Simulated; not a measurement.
# CrTe6K2Na, a composed functional: a self-consistent calculation at fixed positions

Program: an electronic-structure code (development build), plane waves with its own PAW datasets. The cell is a known structure type with other elements put in, at an estimated volume. It was generated, and needn't be a real material.

## Input

Lengths are in Å, energies in eV and positions fractional. Keys for the starting density, mixing and convergence are left out.

```yaml
crystal:
  lattice:
    - [0.0, 5.060914, 5.060914]
    - [5.060914, 0.0, 5.060914]
    - [5.060914, 5.060914, 0.0]
  atoms:
    - { symbol: Cr, position: [0.0, 0.0, 0.0] }
    - { symbol: Te, position: [0.7707, 0.2293, 0.2293] }
    - { symbol: Te, position: [0.2293, 0.7707, 0.2293] }
    - { symbol: Te, position: [0.2293, 0.7707, 0.7707] }
    - { symbol: Te, position: [0.7707, 0.2293, 0.7707] }
    - { symbol: Te, position: [0.2293, 0.2293, 0.7707] }
    - { symbol: Te, position: [0.7707, 0.7707, 0.2293] }
    - { symbol: K, position: [0.25, 0.25, 0.25] }
    - { symbol: K, position: [0.75, 0.75, 0.75] }
    - { symbol: Na, position: [0.5, 0.5, 0.5] }
kpoints:
  mp_grid: { grid: [2, 2, 2], shift: [0, 0, 0] }
magnetization:
  spin_polarized: false
scf:
  occupations: { method: fermi_dirac }
hamiltonian:
  pseudopotentials: { kind: paw }
  xc: { exchange: pbe, correlation: pbe, exx: { coeff: 0.105 } }
basis:
  ecutwfc: 420
```

## Result

The hybrid ran on the mesh above. Its free energy and density were then corrected to a 3×3×3 mesh, by adding the change that a PBE run showed between the two meshes.

- Free energy: -49826.3058 eV per cell, -4982.6306 eV per atom (its zero depends on the PAW datasets)
- Valence electrons: 137
- k-points at the start of the run: 3
- Spin: not polarised

Electrons near each atom are the smooth valence density's integral over a sphere (radii in Å: Cr 1.40, Te 1.40, K 1.40, Na 1.40). The spheres may overlap, only waves up to 11 Å⁻¹ are summed, and the values aren't ionic charges.

| Atom | Electrons |
|---|---|
| Cr 1 | 14.95 |
| Te 2 | 14.24 |
| Te 3 | 14.24 |
| Te 4 | 14.24 |
| Te 5 | 14.24 |
| Te 6 | 14.24 |
| Te 7 | 14.24 |
| K 8 | 7.86 |
| K 9 | 7.86 |
| Na 10 | 8.68 |

Long-wave Fourier components of the smooth valence density, as its integral over the cell times exp(-iG·r), in electrons:

| h k l | d, Å | Re | Im |
|---|---|---|---|
| 0 0 1 | 5.844 | 14.9 | 0.00 |
| 0 1 0 | 5.844 | 14.9 | 0.00 |
| 1 0 0 | 5.844 | 14.9 | 0.00 |
| 1 1 1 | 5.844 | 14.9 | 0.00 |
| 0 1 1 | 5.061 | 32.6 | 0.00 |
| 1 0 1 | 5.061 | 32.6 | 0.00 |
| 1 1 0 | 5.061 | 32.6 | 0.00 |
| 0 1 -1 | 3.579 | 9.01 | 0.00 |
| 1 0 -1 | 3.579 | 9.01 | 0.00 |
| 1 1 2 | 3.579 | 9.01 | 0.00 |
| 1 -1 0 | 3.579 | 9.01 | 0.00 |
| 1 2 1 | 3.579 | 9.01 | 0.00 |
| 2 1 1 | 3.579 | 9.01 | 0.00 |
| 0 1 2 | 3.052 | 0.74 | 0.00 |

This state isn't known to be the ground state.
